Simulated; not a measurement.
# Cr4S8Cd2, PBE: a self-consistent calculation at fixed positions

Program: an electronic-structure code (development build), plane waves with its own PAW datasets. The cell is a crystal's, with a point defect. It was generated, and needn't be a real material.

## Input

Lengths are in Å, energies in eV and positions fractional. Keys for the starting density, mixing and convergence are left out.

```yaml
crystal:
  lattice:
    - [-0.10542, 5.233517, 4.890449]
    - [5.018435, -0.114606, 4.899634]
    - [4.836634, 5.060901, 0.067195]
  atoms:
    - { symbol: Cr, position: [0.6384, 0.615354, 0.622642] }
    - { symbol: Cr, position: [0.151568, 0.586946, 0.636359] }
    - { symbol: S, position: [0.629553, 0.623347, 0.13397] }
    - { symbol: Cr, position: [0.61638, 0.137309, 0.617045] }
    - { symbol: S, position: [0.395515, 0.412451, 0.367732] }
    - { symbol: S, position: [0.414208, 0.860507, 0.8589] }
    - { symbol: Cr, position: [0.384589, 0.392833, 0.836062] }
    - { symbol: S, position: [0.853387, 0.412957, 0.863832] }
    - { symbol: S, position: [0.814194, 0.39347, 0.409264] }
    - { symbol: S, position: [0.848576, 0.850896, 0.888914] }
    - { symbol: S, position: [0.384391, 0.838755, 0.376245] }
    - { symbol: S, position: [0.868064, 0.844602, 0.429208] }
    - { symbol: Cd, position: [0.991286, 0.993675, 0.003671] }
    - { symbol: Cd, position: [0.241651, 0.24354, 0.253915] }
kpoints:
  mp_grid: { grid: [3, 3, 3], shift: [0.5, 0.5, 0.0] }
magnetization:
  spin_polarized: false
scf:
  occupations: { method: fermi_dirac }
  lower_state_search: "off"
hamiltonian:
  pseudopotentials: { kind: paw }
  xc: pbe
basis:
  ecutwfc: 420
```

## Result

- Free energy: -37233.3186 eV per cell, -2659.5228 eV per atom (its zero depends on the PAW datasets)
- Energy extrapolated to zero smearing: -37233.0772 eV per cell
- Valence electrons: 144
- k-points at the start of the run: 14
- Spin: not polarised

Electrons near each atom are the smooth valence density's integral over a sphere (radii in Å: Cr 1.40, S 1.32, Cd 1.40). The spheres may overlap, only waves up to 11 Å⁻¹ are summed, and the values aren't ionic charges.

| Atom | Electrons |
|---|---|
| Cr 1 | 13.83 |
| Cr 2 | 13.69 |
| S 3 | 5.61 |
| Cr 4 | 13.58 |
| S 5 | 5.58 |
| S 6 | 5.38 |
| Cr 7 | 13.62 |
| S 8 | 5.43 |
| S 9 | 5.56 |
| S 10 | 5.51 |
| S 11 | 5.44 |
| S 12 | 5.50 |
| Cd 13 | 19.00 |
| Cd 14 | 18.99 |

Long-wave Fourier components of the smooth valence density, as its integral over the cell times exp(-iG·r), in electrons:

| h k l | d, Å | Re | Im |
|---|---|---|---|
| 0 1 0 | 5.897 | -7.30 | -8.48 |
| 1 0 0 | 5.879 | -4.68 | -6.74 |
| 1 1 1 | 5.730 | -4.78 | 8.29 |
| 0 0 1 | 5.625 | -4.51 | 14.2 |
| 1 0 1 | 5.198 | 4.05 | -15.1 |
| 0 1 1 | 4.974 | 5.76 | -15.0 |
| 1 1 0 | 4.861 | 1.05 | 14.6 |
| 1 -1 0 | 3.700 | 31.9 | 1.20 |
| 2 1 1 | 3.572 | 30.5 | 7.25 |
| 0 1 -1 | 3.529 | 30.3 | 9.02 |
| 1 2 1 | 3.505 | 29.9 | 5.43 |
| 1 1 2 | 3.496 | 30.3 | 0.53 |
| 1 0 -1 | 3.449 | 30.5 | 3.71 |
| 2 0 1 | 3.158 | 26.8 | 34.0 |

This state isn't known to be the ground state.
